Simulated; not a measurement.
# LiZnP, PBEsol: a self-consistent calculation at fixed positions

Program: an electronic-structure code (development build), plane waves with its own PAW datasets. The cell matches entry 1538772 of the Crystallography Open Database, at 1.043 times its volume per atom.

## Input

Lengths are in Å, energies in eV and positions fractional. Keys for the starting density, mixing and convergence are left out.

```yaml
crystal:
  lattice:
    - [0.0, 2.93065696, 2.93065696]
    - [2.93065696, 0.0, 2.93065696]
    - [2.93065696, 2.93065696, 0.0]
  atoms:
    - { symbol: Li, position: [0.75, 0.75, 0.75] }
    - { symbol: Zn, position: [0.25, 0.25, 0.25] }
    - { symbol: P, position: [0.0, 0.0, 0.0] }
kpoints:
  mp_grid: { grid: [5, 5, 5], shift: [0.0, 0.0, 0.0] }
magnetization:
  spin_polarized: false
scf:
  occupations: { method: fermi_dirac }
  lower_state_search: "off"
hamiltonian:
  pseudopotentials: { kind: paw }
  xc: pbesol
basis:
  ecutwfc: 420
```

## Result

- Free energy: -4225.4892 eV per cell, -1408.4964 eV per atom (its zero depends on the PAW datasets)
- Energy extrapolated to zero smearing: -4225.4891 eV per cell
- Valence electrons: 20
- k-points at the start of the run: 10
- Spin: not polarised

Electrons near each atom are the smooth valence density's integral over a sphere (radii in Å: Li 1.40, Zn 1.40, P 1.39). The spheres may overlap, only waves up to 11 Å⁻¹ are summed, and the values aren't ionic charges.

| Atom | Electrons |
|---|---|
| Li 1 | 2.91 |
| Zn 2 | 11.25 |
| P 3 | 4.62 |

Long-wave Fourier components of the smooth valence density, as its integral over the cell times exp(-iG·r), in electrons:

| h k l | d, Å | Re | Im |
|---|---|---|---|
| 0 1 0 | 3.384 | 2.29 | -6.97 |
| 1 0 0 | 3.384 | 2.29 | -6.97 |
| 0 0 1 | 3.384 | 2.29 | -6.97 |
| 1 1 1 | 3.384 | 2.29 | 6.97 |
| 0 1 1 | 2.931 | -8.41 | 0.00 |
| 1 0 1 | 2.931 | -8.41 | 0.00 |
| 1 1 0 | 2.931 | -8.41 | 0.00 |
| 0 1 -1 | 2.072 | 8.45 | 0.00 |
| 1 0 -1 | 2.072 | 8.45 | 0.00 |
| 1 1 2 | 2.072 | 8.45 | 0.00 |
| 1 2 1 | 2.072 | 8.45 | 0.00 |
| 1 -1 0 | 2.072 | 8.45 | 0.00 |
| 2 1 1 | 2.072 | 8.45 | 0.00 |
| 0 2 1 | 1.767 | -0.04 | 4.32 |

This state isn't known to be the ground state.
